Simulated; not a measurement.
# As2Tl2K2, PBE: a self-consistent calculation at fixed positions

Program: an electronic-structure code (development build), plane waves with its own PAW datasets. The cell is a known structure type with other elements put in, at an estimated volume. It was generated, and needn't be a real material.

## Input

Lengths are in Å, energies in eV and positions fractional. Keys for the starting density, mixing and convergence are left out.

```yaml
crystal:
  lattice:
    - [2.262325, 3.918461, 0.0]
    - [-2.262325, 3.918461, 0.0]
    - [0.0, 0.0, 10.01729]
  atoms:
    - { symbol: As, position: [0.3333, 0.3334, 0.25] }
    - { symbol: As, position: [0.6666, 0.6667, 0.75] }
    - { symbol: Tl, position: [0.3333, 0.3334, 0.75] }
    - { symbol: Tl, position: [0.6666, 0.6667, 0.25] }
    - { symbol: K, position: [0.0, 0.0, 0.0] }
    - { symbol: K, position: [0.0, 0.0, 0.5] }
kpoints:
  mp_grid: { grid: [5, 5, 2], shift: [0.0, 0.0, 0.0] }
magnetization:
  spin_polarized: false
scf:
  occupations: { method: fermi_dirac }
  lower_state_search: "off"
hamiltonian:
  pseudopotentials: { kind: paw }
  xc: pbe
basis:
  ecutwfc: 420
```

## Result

- Free energy: -35676.3376 eV per cell, -5946.0563 eV per atom (its zero depends on the PAW datasets)
- Energy extrapolated to zero smearing: -35676.2776 eV per cell
- Valence electrons: 74
- k-points at the start of the run: 18
- Spin: not polarised

Electrons near each atom are the smooth valence density's integral over a sphere (radii in Å: As 1.40, Tl 1.40, K 1.40). The spheres may overlap, only waves up to 11 Å⁻¹ are summed, and the values aren't ionic charges.

| Atom | Electrons |
|---|---|
| As 1 | 14.11 |
| As 2 | 14.11 |
| Tl 3 | 11.47 |
| Tl 4 | 11.47 |
| K 5 | 7.84 |
| K 6 | 7.84 |

Long-wave Fourier components of the smooth valence density, as its integral over the cell times exp(-iG·r), in electrons:

| h k l | d, Å | Re | Im |
|---|---|---|---|
| 0 0 2 | 5.009 | -32.1 | 0.00 |
| 1 0 0 | 3.918 | -8.14 | -0.01 |
| 0 1 0 | 3.918 | -8.14 | 0.01 |
| 1 1 0 | 3.918 | -8.13 | 0.00 |
| 1 0 1 | 3.649 | -5.30 | 0.00 |
| 1 0 -1 | 3.649 | 5.30 | 0.00 |
| 0 1 1 | 3.649 | -5.30 | 0.00 |
| 0 1 -1 | 3.649 | 5.30 | 0.00 |
| 1 1 1 | 3.649 | 5.30 | 0.00 |
| 1 1 -1 | 3.649 | -5.30 | 0.00 |
| 0 1 2 | 3.086 | 27.7 | -0.01 |
| 0 1 -2 | 3.086 | 27.7 | -0.01 |
| 1 0 2 | 3.086 | 27.7 | 0.01 |
| 1 0 -2 | 3.086 | 27.7 | 0.01 |

This state isn't known to be the ground state.
